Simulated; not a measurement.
# Rb2CrF6, r2SCAN +U: a self-consistent calculation at fixed positions

Program: an electronic-structure code (development build), plane waves with its own PAW datasets. The cell is a crystal's, with a point defect. It was generated, and needn't be a real material.

## Input

Lengths are in Å, energies in eV and positions fractional. Keys for the starting density, mixing and convergence are left out.

```yaml
crystal:
  lattice:
    - [-0.005495, 4.243878, 4.258955]
    - [4.184112, 0.018578, 4.234882]
    - [4.176879, 4.212572, 0.025811]
  atoms:
    - { symbol: Rb, position: [0.238806, 0.27018, 0.284388] }
    - { symbol: Rb, position: [0.752203, 0.758498, 0.761157] }
    - { symbol: Cr, position: [0.001649, 0.001116, 0.935571] }
    - { symbol: F, position: [0.7433, 0.241378, 0.238076] }
    - { symbol: F, position: [0.216098, 0.838619, 0.21085] }
    - { symbol: F, position: [0.190878, 0.791911, 0.752479] }
    - { symbol: F, position: [0.759387, 0.154555, 0.820194] }
    - { symbol: F, position: [0.268903, 0.231245, 0.737932] }
    - { symbol: F, position: [0.731676, 0.768949, 0.243482] }
kpoints:
  mp_grid: { grid: [4, 4, 4], shift: [0.5, 0.0, 0.5] }
magnetization:
  spin_polarized: true
scf:
  occupations: { method: fermi_dirac }
hamiltonian:
  pseudopotentials: { kind: paw }
  xc: r2scan
  hubbard:
    projectors: all-electron-ortho-atomic
    sites:
      - { species: Cr, l: d, u_eff: 5.87 }
      - { species: F, l: p, u_eff: 0.0 }
    v: [{ species: [Cr, F], l: [d, p], v: 0.48, r_cut: 1.881 }]
basis:
  ecutwfc: 500
```

## Result

- Free energy: -14798.7463 eV per cell, -1644.3051 eV per atom (its zero depends on the PAW datasets)
- Energy extrapolated to zero smearing: -14798.7407 eV per cell
- Valence electrons: 74
- k-points at the start of the run: 32
- Spin: collinear
- Total spin moment of the cell: about 2.0 μB

Electrons near each atom are the smooth valence density's integral over a sphere (radii in Å: Rb 1.40, Cr 1.40, F 0.96). The spheres may overlap, only waves up to 11 Å⁻¹ are summed, and the values aren't ionic charges. The spin moments are the program's own, from other spheres that don't overlap.

| Atom | Electrons | Spin moment, μB |
|---|---|---|
| Rb 1 | 7.48 | 0.00 |
| Rb 2 | 7.49 | 0.00 |
| Cr 3 | 15.26 | 1.58 |
| F 4 | 6.66 | -0.06 |
| F 5 | 6.66 | -0.10 |
| F 6 | 6.82 | -0.01 |
| F 7 | 6.90 | -0.01 |
| F 8 | 6.67 | -0.04 |
| F 9 | 6.67 | -0.05 |

Long-wave Fourier components of the smooth valence density, as the integral over the cell of the density times exp(-iG·r), in electrons:

| h k l | d, Å | Re | Im |
|---|---|---|---|
| 1 0 0 | 4.887 | 14.1 | 0.52 |
| 1 1 1 | 4.878 | 10.7 | 3.78 |
| 0 1 0 | 4.850 | 21.4 | -0.12 |
| 0 0 1 | 4.839 | 14.0 | 3.74 |
| 1 1 0 | 4.234 | 10.1 | 2.91 |
| 1 0 1 | 4.219 | 12.0 | 9.28 |
| 0 1 1 | 4.183 | 11.0 | 7.49 |
| 2 1 1 | 3.006 | 5.00 | 4.08 |
| 1 2 1 | 2.976 | 3.14 | 0.23 |
| 1 0 -1 | 2.975 | 5.42 | -1.63 |
| 1 -1 0 | 2.975 | 9.83 | -2.74 |
| 0 1 -1 | 2.971 | 9.81 | -4.73 |
| 1 1 2 | 2.966 | 3.55 | 4.15 |
| 2 1 0 | 2.558 | 7.59 | -0.17 |

This state isn't known to be the ground state.
